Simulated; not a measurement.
# H2Si2Ga2Ca2, r2SCAN: a self-consistent calculation at fixed positions

Program: an electronic-structure code (development build), plane waves with its own PAW datasets. The cell is strained, with displaced atoms. It was generated, and needn't be a real material.

## Input

Lengths are in Å, energies in eV and positions fractional. Keys for the starting density, mixing and convergence are left out.

```yaml
crystal:
  lattice:
    - [4.072226, 0.00278, -4.747136]
    - [-2.033705, 3.532344, 1.0e-06]
    - [4.058141, -0.00535, 4.735037]
  atoms:
    - { symbol: H, position: [0.3953, 0.348917, 0.299236] }
    - { symbol: H, position: [0.884068, 0.298622, 0.803805] }
    - { symbol: Si, position: [0.505271, 0.75263, 0.930459] }
    - { symbol: Si, position: [0.952115, 0.673174, 0.37492] }
    - { symbol: Ga, position: [0.093975, 0.363226, 0.613888] }
    - { symbol: Ga, position: [0.58148, 0.350785, 0.113047] }
    - { symbol: Ca, position: [0.010248, 0.020575, 0.022045] }
    - { symbol: Ca, position: [0.48773, 0.028055, 0.503776] }
kpoints:
  mp_grid: { grid: [3, 5, 3], shift: [0.5, 0.0, 0.0] }
magnetization:
  spin_polarized: false
scf:
  occupations: { method: gaussian, width: 0.1352 }
  lower_state_search: "off"
hamiltonian:
  pseudopotentials: { kind: paw }
  xc: r2scan
total_charge: -1
basis:
  ecutwfc: 500
```

## Result

- Free energy: -12527.9377 eV per cell, -1565.9922 eV per atom (its zero depends on the PAW datasets)
- Energy extrapolated to zero smearing: -12527.9307 eV per cell
- Valence electrons: 57
- k-points at the start of the run: 23
- Spin: not polarised

Electrons near each atom are the smooth valence density's integral over a sphere (radii in Å: H 0.66, Si 1.40, Ga 1.40, Ca 1.40). The spheres may overlap, only waves up to 11 Å⁻¹ are summed, and the values aren't ionic charges.

| Atom | Electrons |
|---|---|
| H 1 | 0.70 |
| H 2 | 0.66 |
| Si 3 | 3.62 |
| Si 4 | 3.55 |
| Ga 5 | 12.20 |
| Ga 6 | 12.64 |
| Ca 7 | 8.53 |
| Ca 8 | 8.48 |

Long-wave Fourier components of the smooth valence density, as its integral over the cell times exp(-iG·r), in electrons:

| h k l | d, Å | Re | Im |
|---|---|---|---|
| 1 0 0 | 5.664 | -0.61 | -0.92 |
| 0 0 1 | 5.646 | 0.60 | -1.73 |
| 1 0 -1 | 4.741 | -9.65 | -0.75 |
| 1 -1 0 | 3.745 | -0.02 | -0.99 |
| 0 1 -1 | 3.745 | 1.05 | 0.71 |
| 0 1 0 | 3.532 | -1.27 | -15.6 |
| 1 -1 1 | 3.524 | -1.35 | -13.6 |
| 1 0 1 | 3.522 | 3.57 | 17.3 |
| 2 0 -1 | 2.888 | 0.53 | 0.19 |
| 1 0 -2 | 2.880 | 0.16 | -0.10 |
| 1 1 -1 | 2.835 | 17.5 | 12.2 |
| 2 0 0 | 2.832 | 20.3 | -13.8 |
| 2 -1 0 | 2.831 | 16.3 | 15.5 |
| 1 -1 -1 | 2.830 | 24.6 | -6.63 |

This state isn't known to be the ground state.
